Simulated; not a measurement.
# Ni4N2, LDA: a self-consistent calculation at fixed positions

Program: an electronic-structure code (development build), plane waves with its own PAW datasets. The cell is a known structure type with other elements put in, at an estimated volume. It was generated, and needn't be a real material.

## Input

Lengths are in Å, energies in eV and positions fractional. Keys for the starting density, mixing and convergence are left out.

```yaml
crystal:
  lattice:
    - [4.5910033, 0.0, 0.0]
    - [0.0, 4.5910033, 0.0]
    - [0.0, 0.0, 2.81687786]
  atoms:
    - { symbol: Ni, position: [0.296, 0.296, 0.0] }
    - { symbol: Ni, position: [0.204, 0.796, 0.5] }
    - { symbol: Ni, position: [0.704, 0.704, 0.0] }
    - { symbol: Ni, position: [0.796, 0.204, 0.5] }
    - { symbol: "N", position: [0.0, 0.0, 0.0] }
    - { symbol: "N", position: [0.5, 0.5, 0.5] }
kpoints:
  mp_grid: { grid: [4, 4, 6], shift: [0.5, 0.5, 0.0] }
magnetization:
  spin_polarized: false
scf:
  occupations: { method: gaussian, width: 0.0555 }
  lower_state_search: "off"
hamiltonian:
  pseudopotentials: { kind: paw }
  xc: lda
total_charge: -2
basis:
  ecutwfc: 420
```

## Result

- Free energy: -23807.9242 eV per cell, -3967.9874 eV per atom (its zero depends on the PAW datasets)
- Energy extrapolated to zero smearing: -23807.9213 eV per cell
- Valence electrons: 84
- k-points at the start of the run: 12
- Spin: not polarised

Electrons near each atom are the smooth valence density's integral over a sphere (radii in Å: Ni 1.38, N 1.02). The spheres may overlap, only waves up to 11 Å⁻¹ are summed, and the values aren't ionic charges.

| Atom | Electrons |
|---|---|
| Ni 1 | 18.60 |
| Ni 2 | 18.60 |
| Ni 3 | 18.60 |
| Ni 4 | 18.60 |
| N 5 | 5.20 |
| N 6 | 5.20 |

Long-wave Fourier components of the smooth valence density, as its integral over the cell times exp(-iG·r), in electrons:

| h k l | d, Å | Re | Im |
|---|---|---|---|
| 1 1 0 | 3.246 | 11.6 | 0.00 |
| 1 -1 0 | 3.246 | 11.6 | 0.00 |
| 0 1 1 | 2.401 | -8.34 | 0.00 |
| 0 1 -1 | 2.401 | -8.34 | 0.00 |
| 1 0 1 | 2.401 | -8.34 | 0.00 |
| 1 0 -1 | 2.401 | -8.34 | 0.00 |
| 0 2 0 | 2.296 | -34.1 | 0.00 |
| 2 0 0 | 2.296 | -34.1 | 0.00 |
| 1 1 1 | 2.128 | -40.7 | 0.00 |
| 1 1 -1 | 2.128 | -40.7 | 0.00 |
| 1 -1 1 | 2.128 | 40.7 | 0.00 |
| 1 -1 -1 | 2.128 | 40.7 | 0.00 |
| 1 2 0 | 2.053 | 22.6 | 0.00 |
| 1 -2 0 | 2.053 | -22.6 | 0.00 |

This state isn't known to be the ground state.
